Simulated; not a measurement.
# O8V2Yb2, PBE: a self-consistent calculation at fixed positions

Program: an electronic-structure code (development build), plane waves with its own PAW datasets. The cell matches entry 1527818 of the Crystallography Open Database, at 1.043 times its volume per atom.

## Input

Lengths are in Å, energies in eV and positions fractional. Keys for the starting density, mixing and convergence are left out.

```yaml
crystal:
  lattice:
    - [-3.569846, 3.569846, 3.159111]
    - [3.569846, -3.569846, 3.159111]
    - [3.569846, 3.569846, -3.159111]
  atoms:
    - { symbol: O, position: [0.54, 0.35, 0.19] }
    - { symbol: O, position: [0.1, 0.41, 0.31] }
    - { symbol: O, position: [0.16, 0.35, 0.81] }
    - { symbol: O, position: [0.1, 0.79, 0.69] }
    - { symbol: O, position: [0.21, 0.9, 0.31] }
    - { symbol: O, position: [0.65, 0.46, 0.81] }
    - { symbol: O, position: [0.59, 0.9, 0.69] }
    - { symbol: O, position: [0.65, 0.84, 0.19] }
    - { symbol: V, position: [0.5, 0.5, 0.0] }
    - { symbol: V, position: [0.25, 0.75, 0.5] }
    - { symbol: Yb, position: [0.0, 0.0, 0.0] }
    - { symbol: Yb, position: [0.75, 0.25, 0.5] }
kpoints:
  mp_grid: { grid: [4, 4, 4], shift: [0.0, 0.0, 0.0] }
magnetization:
  spin_polarized: false
scf:
  occupations: { method: fermi_dirac }
  lower_state_search: "off"
hamiltonian:
  pseudopotentials: { kind: paw }
  xc: pbe
basis:
  ecutwfc: 420
```

## Result

- Free energy: -37966.2668 eV per cell, -3163.8556 eV per atom (its zero depends on the PAW datasets)
- Energy extrapolated to zero smearing: -37965.9516 eV per cell
- Valence electrons: 122
- k-points at the start of the run: 13
- Spin: not polarised

Electrons near each atom are the smooth valence density's integral over a sphere (radii in Å: O 0.95, V 1.40, Yb 1.40). The spheres may overlap, only waves up to 11 Å⁻¹ are summed, and the values aren't ionic charges.

| Atom | Electrons |
|---|---|
| O 1 | 5.77 |
| O 2 | 5.77 |
| O 3 | 5.77 |
| O 4 | 5.77 |
| O 5 | 5.77 |
| O 6 | 5.77 |
| O 7 | 5.77 |
| O 8 | 5.77 |
| V 9 | 15.72 |
| V 10 | 15.72 |
| Yb 11 | 21.90 |
| Yb 12 | 21.90 |

Long-wave Fourier components of the smooth valence density, as its integral over the cell times exp(-iG·r), in electrons:

| h k l | d, Å | Re | Im |
|---|---|---|---|
| 0 1 0 | 4.732 | 6.30 | -6.30 |
| 0 1 -1 | 4.732 | 6.30 | 6.30 |
| 1 0 0 | 4.732 | 6.30 | 6.30 |
| 1 0 -1 | 4.732 | 6.30 | -6.30 |
| 1 -1 -1 | 3.570 | 59.1 | 0.00 |
| 1 -1 1 | 3.570 | 59.1 | 0.00 |
| 0 1 1 | 2.850 | 2.06 | 2.06 |
| 1 -2 0 | 2.850 | 2.06 | -2.06 |
| 1 -2 1 | 2.850 | 2.06 | 2.06 |
| 2 -1 -1 | 2.850 | 2.06 | 2.06 |
| 0 1 -2 | 2.850 | 2.06 | -2.06 |
| 1 0 1 | 2.850 | 2.06 | -2.06 |
| 1 0 -2 | 2.850 | 2.06 | 2.06 |
| 2 -1 0 | 2.850 | 2.06 | -2.06 |

This state isn't known to be the ground state.
